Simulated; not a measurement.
# Sn4Zn10Si2, r2SCAN: a self-consistent calculation at fixed positions

Program: an electronic-structure code (development build), plane waves with its own PAW datasets. The cell is a known structure type with other elements put in, then strained and with its atoms displaced. It was generated, and needn't be a real material.

## Input

Lengths are in Å, energies in eV and positions fractional. Keys for the starting density, mixing and convergence are left out.

```yaml
crystal:
  lattice:
    - [0.057228, -0.081269, 5.250157]
    - [5.318851, -5.101949, 2.767147]
    - [5.488049, 5.328376, -2.649739]
  atoms:
    - { symbol: Sn, position: [0.699613, 0.503627, 0.828151] }
    - { symbol: Sn, position: [0.133959, 0.181985, 0.510586] }
    - { symbol: Sn, position: [0.362618, 0.510998, 0.158443] }
    - { symbol: Sn, position: [0.824792, 0.832851, 0.511416] }
    - { symbol: Zn, position: [0.210479, 0.887554, 0.306724] }
    - { symbol: Zn, position: [0.105596, 0.672524, 0.845262] }
    - { symbol: Zn, position: [0.802524, 0.141988, 0.71782] }
    - { symbol: Zn, position: [0.961075, 0.253209, 0.138806] }
    - { symbol: Zn, position: [0.291586, 0.277343, 0.873076] }
    - { symbol: Zn, position: [0.425368, 0.869344, 0.71969] }
    - { symbol: Zn, position: [0.735332, 0.730157, 0.165636] }
    - { symbol: Zn, position: [0.554768, 0.163412, 0.269786] }
    - { symbol: Zn, position: [0.759101, 0.464757, 0.490589] }
    - { symbol: Zn, position: [0.221936, 0.492039, 0.465877] }
    - { symbol: Si, position: [0.289291, 0.012539, 0.001538] }
    - { symbol: Si, position: [0.745347, 0.031372, 0.969617] }
kpoints:
  mp_grid: { grid: [4, 3, 3], shift: [0.0, 0.5, 0.0] }
magnetization:
  spin_polarized: false
scf:
  occupations: { method: fermi_dirac }
  lower_state_search: "off"
hamiltonian:
  pseudopotentials: { kind: paw }
  xc: r2scan
basis:
  ecutwfc: 500
```

## Result

- Free energy: -58683.2092 eV per cell, -3667.7006 eV per atom (its zero depends on the PAW datasets)
- Energy extrapolated to zero smearing: -58683.1100 eV per cell
- Valence electrons: 184
- k-points at the start of the run: 19
- Spin: not polarised

Electrons near each atom are the smooth valence density's integral over a sphere (radii in Å: Sn 1.40, Zn 1.40, Si 1.40). The spheres may overlap, only waves up to 11 Å⁻¹ are summed, and the values aren't ionic charges.

| Atom | Electrons |
|---|---|
| Sn 1 | 12.23 |
| Sn 2 | 12.43 |
| Sn 3 | 12.32 |
| Sn 4 | 12.26 |
| Zn 5 | 11.09 |
| Zn 6 | 11.18 |
| Zn 7 | 11.26 |
| Zn 8 | 11.25 |
| Zn 9 | 11.40 |
| Zn 10 | 11.21 |
| Zn 11 | 11.09 |
| Zn 12 | 11.21 |
| Zn 13 | 11.46 |
| Zn 14 | 11.22 |
| Si 15 | 3.39 |
| Si 16 | 3.37 |

Long-wave Fourier components of the smooth valence density, as its integral over the cell times exp(-iG·r), in electrons:

| h k l | d, Å | Re | Im |
|---|---|---|---|
| 0 0 1 | 7.634 | -10.7 | -0.78 |
| 0 1 0 | 7.311 | -9.11 | -7.31 |
| 0 1 1 | 5.399 | -8.41 | -1.34 |
| 0 1 -1 | 5.169 | -6.12 | -1.47 |
| 1 1 0 | 4.762 | -2.66 | -3.61 |
| 1 1 -1 | 4.741 | -3.41 | 5.02 |
| 1 0 -1 | 4.678 | -4.51 | -6.09 |
| 1 0 0 | 4.619 | 4.84 | -1.02 |
| 0 0 2 | 3.817 | -12.3 | 4.20 |
| 0 2 0 | 3.655 | -9.10 | -2.07 |
| 1 1 1 | 3.580 | 7.44 | 2.29 |
| 1 2 0 | 3.564 | -10.1 | -9.55 |
| 1 0 -2 | 3.561 | 4.09 | -2.83 |
| 1 1 -2 | 3.553 | -5.98 | 2.34 |

This state isn't known to be the ground state.
